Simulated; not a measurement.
# SnNi2Cu, PBE with spin-orbit coupling: a self-consistent calculation at fixed positions

Program: an electronic-structure code (development build), plane waves with its own PAW datasets. The cell is strained, with displaced atoms. It was generated, and needn't be a real material.

## Input

Lengths are in Å, energies in eV and positions fractional. Keys for the starting density, mixing and convergence are left out.

```yaml
crystal:
  lattice:
    - [0.042175, 2.865103, 2.98549]
    - [2.921299, 0.000803, 3.026862]
    - [2.841639, 2.826815, 0.080464]
  atoms:
    - { symbol: Sn, position: [0.482187, 0.62441, 0.509843] }
    - { symbol: Ni, position: [0.184116, 0.318595, 0.267285], spin: 2, spin_axis: [0.70881, 0.70511, 0.02007] }
    - { symbol: Ni, position: [0.758523, 0.73618, 0.711178], spin: 2, spin_axis: [0.70881, 0.70511, 0.02007] }
    - { symbol: Cu, position: [0.000687, 0.932702, 0.05103], spin: 1, spin_axis: [0.70881, 0.70511, 0.02007] }
kpoints:
  mp_grid: { grid: [5, 5, 6], shift: [0.5, 0.0, 0.5] }
magnetization:
  noncollinear: true
  spin_orbit: true
scf:
  occupations: { method: gaussian, width: 0.0307 }
hamiltonian:
  pseudopotentials: { kind: paw_fr }
  xc: pbe
basis:
  ecutwfc: 420
```

## Result

- Free energy: -24328.7058 eV per cell, -6082.1765 eV per atom (its zero depends on the PAW datasets)
- Energy extrapolated to zero smearing: -24328.7054 eV per cell
- Valence electrons: 69
- k-points at the start of the run: 150
- Spin: spinor wavefunctions, with every site's spin moment under 0.01 μB

Electrons near each atom are the smooth valence density's integral over a sphere (radii in Å: Sn 1.40, Ni 1.38, Cu 1.40). The spheres may overlap, only waves up to 11 Å⁻¹ are summed, and the values aren't ionic charges.

| Atom | Electrons |
|---|---|
| Sn 1 | 13.22 |
| Ni 2 | 18.35 |
| Ni 3 | 18.55 |
| Cu 4 | 19.41 |

Long-wave Fourier components of the smooth valence density, as the integral over the cell of the density times exp(-iG·r), in electrons:

| h k l | d, Å | Re | Im |
|---|---|---|---|
| 0 1 0 | 3.381 | 0.30 | 13.9 |
| 1 1 1 | 3.381 | 14.4 | 7.94 |
| 1 0 0 | 3.319 | 13.0 | 0.15 |
| 0 0 1 | 3.260 | 0.61 | -4.55 |
| 1 1 0 | 2.964 | -7.63 | 0.63 |
| 0 1 1 | 2.858 | -4.70 | -1.90 |
| 1 0 1 | 2.845 | -4.51 | -10.7 |
| 1 2 1 | 2.102 | 29.9 | -1.49 |
| 2 1 1 | 2.067 | 36.8 | 3.44 |
| 0 1 -1 | 2.038 | 33.1 | -0.78 |
| 1 -1 0 | 2.030 | 31.3 | 5.81 |
| 1 0 -1 | 2.016 | 35.2 | 6.62 |
| 1 1 2 | 2.003 | 34.0 | -3.40 |
| 2 2 1 | 1.800 | 3.99 | 9.18 |

This state isn't known to be the ground state.
